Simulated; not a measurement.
# Ge11O24, r2SCAN: a self-consistent calculation at fixed positions

Program: an electronic-structure code (development build), plane waves with its own PAW datasets. The cell is a crystal's, with a point defect. It was generated, and needn't be a real material.

## Input

Lengths are in Å, energies in eV and positions fractional. Keys for the starting density, mixing and convergence are left out.

```yaml
crystal:
  lattice:
    - [4.39575214, 4.39575214, 0.0]
    - [-4.39575214, 4.39575214, 0.0]
    - [0.0, 0.0, 8.70358924]
  atoms:
    - { symbol: Ge, position: [0.0, 0.0, 0.333333333] }
    - { symbol: Ge, position: [0.0, 0.0, 0.666666667] }
    - { symbol: Ge, position: [0.5, 0.5, 0.0] }
    - { symbol: Ge, position: [0.5, 0.5, 0.333333333] }
    - { symbol: Ge, position: [0.5, 0.5, 0.666666667] }
    - { symbol: Ge, position: [0.5, 0.0, 0.166666667] }
    - { symbol: Ge, position: [0.5, 0.0, 0.5] }
    - { symbol: Ge, position: [0.5, 0.0, 0.833333333] }
    - { symbol: Ge, position: [0.0, 0.5, 0.166666667] }
    - { symbol: Ge, position: [0.0, 0.5, 0.5] }
    - { symbol: Ge, position: [0.0, 0.5, 0.833333333] }
    - { symbol: O, position: [0.304, 0.0, 0.0], spin: 0.6667 }
    - { symbol: O, position: [0.304, 0.0, 0.333333333] }
    - { symbol: O, position: [0.304, 0.0, 0.666666667] }
    - { symbol: O, position: [0.804, 0.5, 0.0] }
    - { symbol: O, position: [0.804, 0.5, 0.333333333] }
    - { symbol: O, position: [0.804, 0.5, 0.666666667] }
    - { symbol: O, position: [0.696, 0.0, 0.0], spin: 0.6667 }
    - { symbol: O, position: [0.696, 0.0, 0.333333333] }
    - { symbol: O, position: [0.696, 0.0, 0.666666667] }
    - { symbol: O, position: [0.196, 0.5, 0.0] }
    - { symbol: O, position: [0.196, 0.5, 0.333333333] }
    - { symbol: O, position: [0.196, 0.5, 0.666666667] }
    - { symbol: O, position: [0.5, 0.696, 0.166666667] }
    - { symbol: O, position: [0.5, 0.696, 0.5] }
    - { symbol: O, position: [0.5, 0.696, 0.833333333] }
    - { symbol: O, position: [0.0, 0.196, 0.166666667], spin: 0.6667 }
    - { symbol: O, position: [0.0, 0.196, 0.5] }
    - { symbol: O, position: [0.0, 0.196, 0.833333333], spin: 0.6667 }
    - { symbol: O, position: [0.5, 0.304, 0.166666667] }
    - { symbol: O, position: [0.5, 0.304, 0.5] }
    - { symbol: O, position: [0.5, 0.304, 0.833333333] }
    - { symbol: O, position: [0.0, 0.804, 0.166666667], spin: 0.6667 }
    - { symbol: O, position: [0.0, 0.804, 0.5] }
    - { symbol: O, position: [0.0, 0.804, 0.833333333], spin: 0.6667 }
kpoints:
  mp_grid: { grid: [3, 3, 2], shift: [0.5, 0.5, 0.5] }
magnetization:
  spin_polarized: true
scf:
  occupations: { method: fermi_dirac }
hamiltonian:
  pseudopotentials: { kind: paw }
  xc: r2scan
basis:
  ecutwfc: 500
```

## Result

- Free energy: -60968.3779 eV per cell, -1741.9537 eV per atom (its zero depends on the PAW datasets)
- Energy extrapolated to zero smearing: -60968.2901 eV per cell
- Valence electrons: 298
- k-points at the start of the run: 4
- Spin: collinear

Electrons near each atom are the smooth valence density's integral over a sphere (radii in Å: Ge 1.40, O 0.95). The spheres may overlap, only waves up to 11 Å⁻¹ are summed, and the values aren't ionic charges. The spin moments are the program's own, from other spheres that don't overlap.

| Atom | Electrons | Spin moment, μB |
|---|---|---|
| Ge 1 | 14.44 | -0.01 |
| Ge 2 | 14.44 | -0.01 |
| Ge 3 | 14.43 | 0.00 |
| Ge 4 | 14.44 | 0.00 |
| Ge 5 | 14.44 | 0.00 |
| Ge 6 | 14.43 | -0.01 |
| Ge 7 | 14.43 | 0.00 |
| Ge 8 | 14.43 | -0.01 |
| Ge 9 | 14.45 | -0.01 |
| Ge 10 | 14.43 | 0.00 |
| Ge 11 | 14.45 | -0.01 |
| O 12 | 5.59 | 0.52 |
| O 13 | 5.86 | 0.03 |
| O 14 | 5.86 | 0.03 |
| O 15 | 5.84 | 0.04 |
| O 16 | 5.85 | 0.04 |
| O 17 | 5.85 | 0.04 |
| O 18 | 5.59 | 0.52 |
| O 19 | 5.86 | 0.03 |
| O 20 | 5.86 | 0.03 |
| O 21 | 5.84 | 0.04 |
| O 22 | 5.85 | 0.04 |
| O 23 | 5.85 | 0.04 |
| O 24 | 5.86 | 0.01 |
| O 25 | 5.86 | 0.01 |
| O 26 | 5.86 | 0.01 |
| O 27 | 5.59 | 0.54 |
| O 28 | 5.86 | 0.00 |
| O 29 | 5.59 | 0.54 |
| O 30 | 5.86 | 0.01 |
| O 31 | 5.86 | 0.01 |
| O 32 | 5.86 | 0.01 |
| O 33 | 5.59 | 0.54 |
| O 34 | 5.86 | 0.00 |
| O 35 | 5.59 | 0.54 |

Long-wave Fourier components of the smooth valence density, as its integral over the cell times exp(-iG·r), in electrons:

| h k l | d, Å | Re | Im |
|---|---|---|---|
| 0 0 1 | 8.704 | -13.0 | 0.00 |
| 0 1 0 | 6.216 | -12.4 | 0.00 |
| 1 0 0 | 6.216 | -12.3 | 0.00 |
| 0 1 1 | 5.059 | -11.7 | 0.00 |
| 0 1 -1 | 5.059 | -11.7 | 0.00 |
| 1 0 1 | 5.059 | -11.7 | 0.00 |
| 1 0 -1 | 5.059 | -11.7 | 0.00 |
| 1 1 0 | 4.396 | -11.2 | 0.00 |
| 1 -1 0 | 4.396 | -11.2 | 0.00 |
| 0 0 2 | 4.352 | -10.9 | 0.00 |
| 1 1 1 | 3.924 | -10.7 | 0.00 |
| 1 1 -1 | 3.924 | -10.7 | 0.00 |
| 1 -1 1 | 3.924 | -10.7 | 0.00 |
| 1 -1 -1 | 3.924 | -10.7 | 0.00 |

This state isn't known to be the ground state.
